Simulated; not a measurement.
# Pt3Sb2, PBE: a self-consistent calculation at fixed positions

Program: an electronic-structure code (development build), plane waves with its own PAW datasets. The cell is a known structure type with other elements put in, then strained and with its atoms displaced. It was generated, and needn't be a real material.

## Input

Lengths are in Å, energies in eV and positions fractional. Keys for the starting density, mixing and convergence are left out.

```yaml
crystal:
  lattice:
    - [2.242513, 3.880435, 0.01968]
    - [-2.334622, 3.933614, 0.01064]
    - [0.014291, 0.027672, 7.164168]
  atoms:
    - { symbol: Pt, position: [0.99531, 0.023479, 0.992605] }
    - { symbol: Sb, position: [0.321289, 0.258443, 0.218077] }
    - { symbol: Sb, position: [0.694233, 0.686217, 0.763389] }
    - { symbol: Pt, position: [0.338847, 0.26338, 0.628433] }
    - { symbol: Pt, position: [0.625707, 0.629907, 0.349845] }
kpoints:
  mp_grid: { grid: [5, 5, 3], shift: [0.0, 0.5, 0.0] }
magnetization:
  spin_polarized: false
scf:
  occupations: { method: fermi_dirac }
  lower_state_search: "off"
hamiltonian:
  pseudopotentials: { kind: paw }
  xc: pbe
basis:
  ecutwfc: 420
```

## Result

- Free energy: -50537.0758 eV per cell, -10107.4152 eV per atom (its zero depends on the PAW datasets)
- Energy extrapolated to zero smearing: -50537.0238 eV per cell
- Valence electrons: 84
- k-points at the start of the run: 38
- Spin: not polarised

Electrons near each atom are the smooth valence density's integral over a sphere (radii in Å: Pt 1.40, Sb 1.40). The spheres may overlap, only waves up to 11 Å⁻¹ are summed, and the values aren't ionic charges.

| Atom | Electrons |
|---|---|
| Pt 1 | 16.70 |
| Sb 2 | 12.97 |
| Sb 3 | 12.99 |
| Pt 4 | 16.83 |
| Pt 5 | 16.77 |

Long-wave Fourier components of the smooth valence density, as its integral over the cell times exp(-iG·r), in electrons:

| h k l | d, Å | Re | Im |
|---|---|---|---|
| 0 0 1 | 7.164 | -0.80 | -0.45 |
| 0 1 0 | 3.990 | -1.74 | -6.38 |
| 1 0 0 | 3.909 | -11.3 | -1.04 |
| 1 1 0 | 3.906 | -14.9 | -9.01 |
| 0 0 2 | 3.582 | -11.1 | -1.70 |
| 0 1 1 | 3.486 | 14.8 | 3.51 |
| 0 1 -1 | 3.485 | 19.7 | -3.12 |
| 1 0 1 | 3.442 | 17.2 | 5.09 |
| 1 1 1 | 3.441 | 12.9 | -3.82 |
| 1 0 -1 | 3.421 | 23.7 | -2.18 |
| 1 1 -1 | 3.418 | 20.4 | 5.83 |
| 0 1 2 | 2.666 | -5.44 | -8.08 |
| 0 1 -2 | 2.665 | 35.4 | 1.88 |
| 1 0 2 | 2.651 | -0.90 | -1.81 |

This state isn't known to be the ground state.
